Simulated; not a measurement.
# Ti2Ge2Sm2, r2SCAN: a self-consistent calculation at fixed positions

Program: an electronic-structure code (development build), plane waves with its own PAW datasets. The cell matches entry 1521590 of the Crystallography Open Database, at 1.014 times its volume per atom.

## Input

Lengths are in Å, energies in eV and positions fractional. Keys for the starting density, mixing and convergence are left out.

```yaml
crystal:
  lattice:
    - [0.0, 4.098406, 0.0]
    - [4.098406, 0.0, 0.0]
    - [2.049203, 2.049203, -7.787875]
  atoms:
    - { symbol: Ti, position: [0.5, 0.0, 0.0] }
    - { symbol: Ti, position: [0.0, 0.5, 0.0] }
    - { symbol: Ge, position: [0.134, 0.134, 0.732] }
    - { symbol: Ge, position: [0.866, 0.866, 0.268] }
    - { symbol: Sm, position: [0.323, 0.323, 0.354] }
    - { symbol: Sm, position: [0.677, 0.677, 0.646] }
kpoints:
  mp_grid: { grid: [5, 5, 3], shift: [0.0, 0.0, 0.5] }
magnetization:
  spin_polarized: false
scf:
  occupations: { method: methfessel_paxton, width: 0.1029 }
hamiltonian:
  pseudopotentials: { kind: paw }
  xc: r2scan
basis:
  ecutwfc: 500
```

## Result

- Free energy: -30123.8759 eV per cell, -5020.6460 eV per atom (its zero depends on the PAW datasets)
- Energy extrapolated to zero smearing: -30123.8797 eV per cell
- Valence electrons: 84
- k-points at the start of the run: 38 (the crystal's symmetry wasn't imposed)
- Spin: not polarised

Electrons near each atom are the smooth valence density's integral over a sphere (radii in Å: Ti 1.40, Ge 1.40, Sm 1.40). The spheres may overlap, only waves up to 11 Å⁻¹ are summed, and the values aren't ionic charges.

| Atom | Electrons |
|---|---|
| Ti 1 | 10.70 |
| Ti 2 | 10.69 |
| Ge 3 | 13.16 |
| Ge 4 | 13.16 |
| Sm 5 | 13.74 |
| Sm 6 | 13.74 |

Long-wave Fourier components of the smooth valence density, as its integral over the cell times exp(-iG·r), in electrons:

| h k l | d, Å | Re | Im |
|---|---|---|---|
| 0 0 1 | 7.788 | 1.64 | 0.00 |
| 0 1 0 | 3.963 | 5.19 | 0.00 |
| 0 1 1 | 3.963 | 5.19 | 0.00 |
| 1 0 0 | 3.963 | 5.20 | 0.00 |
| 1 0 1 | 3.963 | 5.20 | 0.00 |
| 0 0 2 | 3.894 | -10.0 | 0.00 |
| 0 1 2 | 3.217 | 1.49 | 0.00 |
| 0 1 -1 | 3.217 | 1.49 | 0.00 |
| 1 0 2 | 3.217 | 1.46 | 0.00 |
| 1 0 -1 | 3.217 | 1.46 | 0.00 |
| 1 1 1 | 2.898 | 21.8 | 0.00 |
| 1 -1 0 | 2.898 | 21.8 | 0.00 |
| 1 1 0 | 2.716 | -24.8 | 0.00 |
| 1 1 2 | 2.716 | -24.8 | 0.00 |

This state isn't known to be the ground state.
